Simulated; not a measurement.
# Au2Yb2Pr2, revPBE: a self-consistent calculation at fixed positions

Program: an electronic-structure code (development build), plane waves with its own PAW datasets. The cell is a known structure type with other elements put in, at an estimated volume. It was generated, and needn't be a real material.

## Input

Lengths are in Å, energies in eV and positions fractional. Keys for the starting density, mixing and convergence are left out.

```yaml
crystal:
  lattice:
    - [4.651377, 0.0, 0.0]
    - [-2.325688, 4.028214, 0.0]
    - [0.0, 0.0, 7.752194]
  atoms:
    - { symbol: Au, position: [0.3333, 0.6667, 0.0462] }
    - { symbol: Au, position: [0.6666, 0.3333, 0.5462] }
    - { symbol: Yb, position: [0.0, 0.0, 0.25] }
    - { symbol: Yb, position: [0.0, 0.0, 0.75] }
    - { symbol: Pr, position: [0.3333, 0.6667, 0.4733] }
    - { symbol: Pr, position: [0.6666, 0.3333, 0.9733] }
kpoints:
  mp_grid: { grid: [5, 5, 3], shift: [0.0, 0.0, 0.5] }
magnetization:
  spin_polarized: false
scf:
  occupations: { method: fermi_dirac }
  lower_state_search: "off"
hamiltonian:
  pseudopotentials: { kind: paw }
  xc: revpbe
basis:
  ecutwfc: 420
```

## Result

- Free energy: -67809.8289 eV per cell, -11301.6381 eV per atom (its zero depends on the PAW datasets)
- Energy extrapolated to zero smearing: -67809.3680 eV per cell
- Valence electrons: 112
- k-points at the start of the run: 24
- Spin: not polarised

Electrons near each atom are the smooth valence density's integral over a sphere (radii in Å: Au 1.40, Yb 1.40, Pr 1.40). The spheres may overlap, only waves up to 11 Å⁻¹ are summed, and the values aren't ionic charges.

| Atom | Electrons |
|---|---|
| Au 1 | 18.08 |
| Au 2 | 18.08 |
| Yb 3 | 22.12 |
| Yb 4 | 22.12 |
| Pr 5 | 10.70 |
| Pr 6 | 10.70 |

Long-wave Fourier components of the smooth valence density, as its integral over the cell times exp(-iG·r), in electrons:

| h k l | d, Å | Re | Im |
|---|---|---|---|
| 0 1 0 | 4.028 | 15.7 | 0.00 |
| 1 0 0 | 4.028 | 15.7 | -0.01 |
| 1 -1 0 | 4.028 | 15.7 | -0.01 |
| 0 0 2 | 3.876 | 0.63 | -10.4 |
| 0 1 1 | 3.575 | 8.65 | 10.4 |
| 0 1 -1 | 3.575 | -8.65 | 10.4 |
| 1 0 1 | 3.574 | -8.64 | -10.4 |
| 1 0 -1 | 3.574 | 8.65 | -10.4 |
| 1 -1 1 | 3.574 | 8.64 | 10.4 |
| 1 -1 -1 | 3.574 | -8.65 | 10.4 |
| 0 1 2 | 2.793 | -45.2 | 4.30 |
| 0 1 -2 | 2.793 | -45.2 | -4.30 |
| 1 0 2 | 2.793 | -45.2 | 4.30 |
| 1 0 -2 | 2.793 | -45.2 | -4.31 |

This state isn't known to be the ground state.
